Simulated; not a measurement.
# TlBiS2, a composed functional: a self-consistent calculation at fixed positions

Program: an electronic-structure code (development build), plane waves with its own PAW datasets. The cell is a known structure type with other elements put in, at an estimated volume, with no exact symmetry. It was generated, and needn't be a real material.

## Input

Lengths are in Å, energies in eV and positions fractional. Keys for the starting density, mixing and convergence are left out.

```yaml
crystal:
  lattice:
    - [2.05961732, 3.48904398, -0.00882397]
    - [-2.27845411, 3.61538994, -0.00304887]
    - [0.06268699, -2.38032186, 7.04920424]
  atoms:
    - { symbol: Tl, position: [0.489328, 0.503635, 0.498023] }
    - { symbol: Bi, position: [0.007445, 0.00808, 0.996915] }
    - { symbol: S, position: [0.274209, 0.251211, 0.772938] }
    - { symbol: S, position: [0.72882, 0.73811, 0.212072] }
kpoints:
  mp_grid: { grid: [5, 5, 3], shift: [0.5, 0.5, 0.5] }
magnetization:
  spin_polarized: false
scf:
  occupations: { method: fermi_dirac }
  lower_state_search: "off"
hamiltonian:
  pseudopotentials: { kind: paw }
  xc: { exchange: pbe, correlation: pbe }
basis:
  ecutwfc: 420
```

## Result

- Free energy: -25646.3901 eV per cell, -6411.5975 eV per atom (its zero depends on the PAW datasets)
- Energy extrapolated to zero smearing: -25646.3884 eV per cell
- Valence electrons: 40
- k-points at the start of the run: 38
- Spin: not polarised

Electrons near each atom are the smooth valence density's integral over a sphere (radii in Å: Tl 1.40, Bi 1.40, S 1.32). The spheres may overlap, only waves up to 11 Å⁻¹ are summed, and the values aren't ionic charges.

| Atom | Electrons |
|---|---|
| Tl 1 | 11.17 |
| Bi 2 | 12.59 |
| S 3 | 5.22 |
| S 4 | 5.22 |

Long-wave Fourier components of the smooth valence density, as its integral over the cell times exp(-iG·r), in electrons:

| h k l | d, Å | Re | Im |
|---|---|---|---|
| 0 0 1 | 7.045 | 3.61 | 0.21 |
| 0 1 0 | 3.740 | 0.78 | -0.29 |
| 0 1 -1 | 3.575 | 10.5 | -0.84 |
| 1 0 0 | 3.549 | 0.08 | -0.95 |
| 0 0 2 | 3.523 | 11.0 | -0.02 |
| 1 1 -1 | 3.501 | 0.91 | -1.29 |
| 1 0 -1 | 3.414 | 10.2 | 0.20 |
| 1 1 0 | 3.360 | 10.2 | -0.66 |
| 0 1 1 | 3.086 | 20.6 | 0.12 |
| 1 0 1 | 2.971 | 19.5 | 0.52 |
| 1 1 -2 | 2.950 | 19.4 | -1.26 |
| 0 1 -2 | 2.825 | -0.74 | -0.25 |
| 1 0 -2 | 2.748 | -0.23 | -0.76 |
| 1 1 1 | 2.713 | -0.76 | -1.02 |

This state isn't known to be the ground state.
